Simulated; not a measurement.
# Al2O2Cl2, a composed functional: a self-consistent calculation at fixed positions

Program: an electronic-structure code (development build), plane waves with its own PAW datasets. The cell is strained, with displaced atoms. It was generated, and needn't be a real material.

## Input

Lengths are in Å, energies in eV and positions fractional. Keys for the starting density, mixing and convergence are left out.

```yaml
crystal:
  lattice:
    - [3.623234, 0.011321, -0.001863]
    - [0.011289, 3.586954, 0.021613]
    - [-0.003948, 0.04592, 7.714442]
  atoms:
    - { symbol: Al, position: [0.009036, 0.4934, 0.054529] }
    - { symbol: Al, position: [0.504455, 0.014724, 0.933818] }
    - { symbol: O, position: [0.985836, 0.952694, 0.940683] }
    - { symbol: O, position: [0.499221, 0.471946, 0.058649] }
    - { symbol: Cl, position: [0.057531, 0.03013, 0.314064] }
    - { symbol: Cl, position: [0.525739, 0.513615, 0.693862] }
kpoints:
  mp_grid: { grid: [3, 3, 1], shift: [0, 0, 0] }
magnetization:
  spin_polarized: false
scf:
  occupations: { method: fermi_dirac, width: 0.0538 }
hamiltonian:
  pseudopotentials: { kind: paw }
  xc:
    exchange: pbe
    correlation: pbe
    exx: { coeff: 0.396, omega: 0.174 }
basis:
  ecutwfc: 420
```

## Result

The hybrid ran on the mesh above. Its free energy and density were then corrected to a 5×5×3 mesh, by adding the change that a PBE run showed between the two meshes.

- Free energy: -4378.7227 eV per cell, -729.7871 eV per atom (its zero depends on the PAW datasets)
- Valence electrons: 32
- k-points at the start of the run: 5
- Spin: not polarised

Electrons near each atom are the smooth valence density's integral over a sphere (radii in Å: Al 1.40, O 0.95, Cl 1.28). The spheres may overlap, only waves up to 11 Å⁻¹ are summed, and the values aren't ionic charges.

| Atom | Electrons |
|---|---|
| Al 1 | 3.31 |
| Al 2 | 3.22 |
| O 3 | 5.94 |
| O 4 | 5.92 |
| Cl 5 | 6.20 |
| Cl 6 | 6.22 |

Long-wave Fourier components of the smooth valence density, as its integral over the cell times exp(-iG·r), in electrons:

| h k l | d, Å | Re | Im |
|---|---|---|---|
| 0 0 1 | 7.714 | 9.98 | 0.23 |
| 0 0 2 | 3.857 | 1.85 | 0.52 |
| 1 0 0 | 3.623 | -0.24 | -0.44 |
| 0 1 0 | 3.587 | -0.20 | 0.01 |
| 1 0 -1 | 3.281 | 1.94 | 4.70 |
| 1 0 1 | 3.278 | -2.22 | -3.33 |
| 0 1 1 | 3.267 | -2.16 | -2.94 |
| 0 1 -1 | 3.237 | 1.51 | 4.16 |
| 0 1 2 | 2.642 | -0.74 | 9.99 |
| 1 0 -2 | 2.642 | -0.36 | -8.22 |
| 1 0 2 | 2.639 | 0.92 | 9.45 |
| 0 1 -2 | 2.611 | 0.91 | -8.76 |
| 0 0 3 | 2.571 | 8.62 | -0.32 |
| 1 1 0 | 2.557 | 12.5 | 0.32 |

This state isn't known to be the ground state.
